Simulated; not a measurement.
# O6CuSn, PBE: a self-consistent calculation at fixed positions

Program: an electronic-structure code (development build), plane waves with its own PAW datasets. The cell is a known structure type with other elements put in, at an estimated volume. It was generated, and needn't be a real material.

## Input

Lengths are in Å, energies in eV and positions fractional. Keys for the starting density, mixing and convergence are left out.

```yaml
crystal:
  lattice:
    - [2.401282, 4.159142, 0.0]
    - [-2.401282, 4.159142, 0.0]
    - [-2.401282, 1.386378, 4.312637]
  atoms:
    - { symbol: O, position: [0.421, 0.56, 0.249] }
    - { symbol: O, position: [0.019, 0.172, 0.249] }
    - { symbol: O, position: [0.809, 0.77, 0.249] }
    - { symbol: O, position: [0.579, 0.44, 0.751] }
    - { symbol: O, position: [0.981, 0.828, 0.751] }
    - { symbol: O, position: [0.191, 0.23, 0.751] }
    - { symbol: Cu, position: [0.5, 0.0, 0.5] }
    - { symbol: Sn, position: [0.0, 0.0, 0.0] }
kpoints:
  mp_grid: { grid: [5, 5, 4], shift: [0.0, 0.0, 0.5] }
magnetization:
  spin_polarized: false
scf:
  occupations: { method: fermi_dirac }
  lower_state_search: "off"
hamiltonian:
  pseudopotentials: { kind: paw }
  xc: pbe
basis:
  ecutwfc: 420
```

## Result

- Free energy: -16032.5858 eV per cell, -2004.0732 eV per atom (its zero depends on the PAW datasets)
- Energy extrapolated to zero smearing: -16032.3951 eV per cell
- Valence electrons: 69
- k-points at the start of the run: 50
- Spin: not polarised

Electrons near each atom are the smooth valence density's integral over a sphere (radii in Å: O 0.95, Cu 1.40, Sn 1.40). The spheres may overlap, only waves up to 11 Å⁻¹ are summed, and the values aren't ionic charges.

| Atom | Electrons |
|---|---|
| O 1 | 5.51 |
| O 2 | 5.51 |
| O 3 | 5.51 |
| O 4 | 5.51 |
| O 5 | 5.51 |
| O 6 | 5.51 |
| Cu 7 | 18.14 |
| Sn 8 | 14.65 |

Long-wave Fourier components of the smooth valence density, as its integral over the cell times exp(-iG·r), in electrons:

| h k l | d, Å | Re | Im |
|---|---|---|---|
| 0 0 1 | 4.313 | -5.82 | 0.00 |
| 0 1 1 | 3.960 | -1.33 | 0.00 |
| 1 0 0 | 3.960 | -1.33 | 0.00 |
| 1 1 0 | 3.960 | -1.33 | 0.00 |
| 0 1 0 | 3.498 | 21.0 | 0.00 |
| 1 0 -1 | 3.498 | 21.0 | 0.00 |
| 1 1 1 | 3.498 | 21.0 | 0.00 |
| 0 1 2 | 2.553 | 22.9 | 0.00 |
| 1 0 1 | 2.553 | 22.9 | 0.00 |
| 1 1 -1 | 2.553 | 22.9 | 0.00 |
| 1 -1 -1 | 2.401 | 9.75 | 0.00 |
| 2 1 0 | 2.401 | 9.75 | 0.00 |
| 1 2 1 | 2.401 | 9.76 | 0.00 |
| 1 1 2 | 2.197 | -9.42 | 0.00 |

This state isn't known to be the ground state.
